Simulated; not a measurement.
# Rb2Br6W, a composed functional: a self-consistent calculation at fixed positions

Program: an electronic-structure code (development build), plane waves with its own PAW datasets. The cell is strained, with displaced atoms. It was generated, and needn't be a real material.

## Input

Lengths are in Å, energies in eV and positions fractional. Keys for the starting density, mixing and convergence are left out.

```yaml
crystal:
  lattice:
    - [0.014655, 5.323924, 5.307148]
    - [5.322244, 0.015619, 5.306183]
    - [5.381784, 5.382499, -0.04392]
  atoms:
    - { symbol: Rb, position: [0.252009, 0.258202, 0.24422] }
    - { symbol: Rb, position: [0.750533, 0.747003, 0.744766] }
    - { symbol: Br, position: [0.750781, 0.252075, 0.24057] }
    - { symbol: Br, position: [0.238044, 0.746612, 0.248019] }
    - { symbol: Br, position: [0.235979, 0.755835, 0.758436] }
    - { symbol: Br, position: [0.767652, 0.229539, 0.757742] }
    - { symbol: Br, position: [0.25024, 0.232889, 0.754175] }
    - { symbol: Br, position: [0.763537, 0.762674, 0.233098] }
    - { symbol: W, position: [0.006983, 0.993543, 0.994523] }
kpoints:
  mp_grid: { grid: [3, 3, 3], shift: [0.0, 0.0, 0.5] }
magnetization:
  spin_polarized: false
scf:
  occupations: { method: gaussian, width: 0.1979 }
  lower_state_search: "off"
hamiltonian:
  pseudopotentials: { kind: paw }
  xc: { exchange: r2scan, correlation: pbesol }
basis:
  ecutwfc: 500
```

## Result

- Free energy: -33784.5534 eV per cell, -3753.8393 eV per atom (its zero depends on the PAW datasets)
- Energy extrapolated to zero smearing: -33784.4377 eV per cell
- Valence electrons: 74
- k-points at the start of the run: 14
- Spin: not polarised

Electrons near each atom are the smooth valence density's integral over a sphere (radii in Å: Rb 1.40, Br 1.40, W 1.40). The spheres may overlap, only waves up to 11 Å⁻¹ are summed, and the values aren't ionic charges.

| Atom | Electrons |
|---|---|
| Rb 1 | 7.44 |
| Rb 2 | 7.44 |
| Br 3 | 6.11 |
| Br 4 | 6.14 |
| Br 5 | 6.16 |
| Br 6 | 6.15 |
| Br 7 | 6.14 |
| Br 8 | 6.16 |
| W 9 | 12.11 |

Long-wave Fourier components of the smooth valence density, as its integral over the cell times exp(-iG·r), in electrons:

| h k l | d, Å | Re | Im |
|---|---|---|---|
| 0 0 1 | 6.228 | 13.4 | 0.39 |
| 1 1 1 | 6.160 | 14.0 | 0.37 |
| 1 0 0 | 6.138 | 13.6 | -0.49 |
| 0 1 0 | 6.136 | 12.9 | 0.50 |
| 1 0 1 | 5.345 | 8.40 | 0.36 |
| 0 1 1 | 5.344 | 8.24 | 2.01 |
| 1 1 0 | 5.328 | 8.41 | 1.39 |
| 1 1 2 | 3.806 | 11.4 | 1.13 |
| 1 0 -1 | 3.789 | 11.4 | -0.80 |
| 0 1 -1 | 3.789 | 11.5 | -1.26 |
| 2 1 1 | 3.759 | 11.5 | 0.49 |
| 1 2 1 | 3.758 | 11.3 | 1.33 |
| 1 -1 0 | 3.753 | 11.4 | -0.92 |
| 1 0 2 | 3.244 | 7.84 | 0.32 |

This state isn't known to be the ground state.
